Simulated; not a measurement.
# TiIn3Au6Ho2, r2SCAN: a self-consistent calculation at fixed positions

Program: an electronic-structure code (development build), plane waves with its own PAW datasets. The cell is a stack of two films. It was generated, and needn't be a real material.

## Input

Lengths are in Å, energies in eV and positions fractional. Keys for the starting density, mixing and convergence are left out.

```yaml
crystal:
  lattice:
    - [6.707319, -0.02255, 0.038415]
    - [0.015946, -4.794966, -0.007978]
    - [0.043494, 0.012774, 7.57748]
  atoms:
    - { symbol: Ti, position: [0.032732, 0.516593, 0.165485] }
    - { symbol: In, position: [0.541272, 0.574892, 0.154254] }
    - { symbol: Au, position: [0.788498, 0.110217, 0.142605] }
    - { symbol: Au, position: [0.265196, 0.083519, 0.196233] }
    - { symbol: Au, position: [0.650812, 0.60626, 0.463206] }
    - { symbol: Au, position: [0.221319, 0.084662, 0.753667] }
    - { symbol: Au, position: [0.217337, 0.575032, 0.468237] }
    - { symbol: Au, position: [0.73326, 0.106422, 0.811225] }
    - { symbol: Ho, position: [0.941598, 0.006706, 0.431034] }
    - { symbol: Ho, position: [0.439082, 0.543473, 0.800245] }
    - { symbol: In, position: [0.510709, 0.007879, 0.478911] }
    - { symbol: In, position: [0.89371, 0.536415, 0.804987] }
kpoints:
  mp_grid: { grid: [3, 4, 3], shift: [0.5, 0.0, 0.5] }
magnetization:
  spin_polarized: false
scf:
  occupations: { method: fermi_dirac }
  lower_state_search: standard
hamiltonian:
  pseudopotentials: { kind: paw }
  xc: r2scan
basis:
  ecutwfc: 500
```

## Result

- Free energy: -120975.4977 eV per cell, -10081.2915 eV per atom (its zero depends on the PAW datasets)
- Energy extrapolated to zero smearing: -120975.0535 eV per cell
- Valence electrons: 207
- k-points at the start of the run: 19
- Spin: not polarised

Electrons near each atom are the smooth valence density's integral over a sphere (radii in Å: Ti 1.40, In 1.40, Au 1.40, Ho 1.40). The spheres may overlap, only waves up to 11 Å⁻¹ are summed, and the values aren't ionic charges.

| Atom | Electrons |
|---|---|
| Ti 1 | 10.77 |
| In 2 | 11.68 |
| Au 3 | 18.16 |
| Au 4 | 17.94 |
| Au 5 | 18.45 |
| Au 6 | 17.91 |
| Au 7 | 17.99 |
| Au 8 | 18.16 |
| Ho 9 | 19.23 |
| Ho 10 | 19.09 |
| In 11 | 12.09 |
| In 12 | 11.71 |

Long-wave Fourier components of the smooth valence density, as its integral over the cell times exp(-iG·r), in electrons:

| h k l | d, Å | Re | Im |
|---|---|---|---|
| 0 0 1 | 7.577 | -17.5 | -3.28 |
| 1 0 0 | 6.707 | -5.67 | 5.19 |
| 1 0 1 | 5.051 | 0.81 | -5.03 |
| 1 0 -1 | 4.994 | -1.87 | 18.8 |
| 0 1 0 | 4.795 | 7.30 | -7.27 |
| 0 1 -1 | 4.058 | -4.45 | -11.7 |
| 0 1 1 | 4.045 | 1.13 | -30.0 |
| 1 1 0 | 3.913 | 20.8 | -4.50 |
| 1 -1 0 | 3.888 | 16.3 | 18.0 |
| 0 0 2 | 3.788 | -20.7 | 13.0 |
| 1 1 1 | 3.482 | 0.09 | 1.22 |
| 1 -1 1 | 3.473 | -7.78 | -3.65 |
| 1 1 -1 | 3.471 | 2.19 | -6.21 |
| 1 -1 -1 | 3.446 | -13.4 | -3.03 |

This state isn't known to be the ground state.
